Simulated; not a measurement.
# SbS4Na3, PBE: a self-consistent calculation at fixed positions

Program: an electronic-structure code (development build), plane waves with its own PAW datasets. The cell is a known structure type with other elements put in, at an estimated volume. It was generated, and needn't be a real material.

## Input

Lengths are in Å, energies in eV and positions fractional. Keys for the starting density, mixing and convergence are left out.

```yaml
crystal:
  lattice:
    - [-3.641273, 3.641273, 3.641273]
    - [3.641273, -3.641273, 3.641273]
    - [3.641273, 3.641273, -3.641273]
  atoms:
    - { symbol: Sb, position: [0.0, 0.0, 0.0] }
    - { symbol: S, position: [0.3804, 0.3804, 0.3804] }
    - { symbol: S, position: [0.6196, 0.0, 0.0] }
    - { symbol: S, position: [0.0, 0.0, 0.6196] }
    - { symbol: S, position: [0.0, 0.6196, 0.0] }
    - { symbol: Na, position: [0.0, 0.5, 0.5] }
    - { symbol: Na, position: [0.5, 0.0, 0.5] }
    - { symbol: Na, position: [0.5, 0.5, 0.0] }
kpoints:
  mp_grid: { grid: [4, 4, 4], shift: [0.5, 0.5, 0.5] }
magnetization:
  spin_polarized: false
scf:
  occupations: { method: gaussian, width: 0.0397 }
  lower_state_search: "off"
hamiltonian:
  pseudopotentials: { kind: paw }
  xc: pbe
basis:
  ecutwfc: 420
```

## Result

- Free energy: -14558.1103 eV per cell, -1819.7638 eV per atom (its zero depends on the PAW datasets)
- Energy extrapolated to zero smearing: -14558.1103 eV per cell
- Valence electrons: 66
- k-points at the start of the run: 6
- Spin: not polarised

Electrons near each atom are the smooth valence density's integral over a sphere (radii in Å: Sb 1.40, S 1.32, Na 1.40). The spheres may overlap, only waves up to 11 Å⁻¹ are summed, and the values aren't ionic charges.

| Atom | Electrons |
|---|---|
| Sb 1 | 13.21 |
| S 2 | 5.28 |
| S 3 | 5.28 |
| S 4 | 5.28 |
| S 5 | 5.28 |
| Na 6 | 8.19 |
| Na 7 | 8.19 |
| Na 8 | 8.19 |

Long-wave Fourier components of the smooth valence density, as its integral over the cell times exp(-iG·r), in electrons:

| h k l | d, Å | Re | Im |
|---|---|---|---|
| 0 0 1 | 5.149 | 6.65 | 0.00 |
| 0 1 0 | 5.149 | 6.65 | 0.00 |
| 0 1 -1 | 5.149 | 6.65 | 0.00 |
| 1 0 0 | 5.149 | 6.65 | 0.00 |
| 1 0 -1 | 5.149 | 6.65 | 0.00 |
| 1 -1 0 | 5.149 | 6.65 | 0.00 |
| 1 1 -1 | 3.641 | 21.2 | 0.00 |
| 1 -1 1 | 3.641 | 21.2 | 0.00 |
| 1 -1 -1 | 3.641 | 21.2 | 0.00 |
| 0 2 -1 | 2.973 | 1.02 | -6.32 |
| 1 1 0 | 2.973 | 1.02 | 6.32 |
| 1 1 -2 | 2.973 | 1.02 | 6.32 |
| 2 0 -1 | 2.973 | 1.02 | -6.32 |
| 0 1 1 | 2.973 | 1.02 | 6.32 |

This state isn't known to be the ground state.
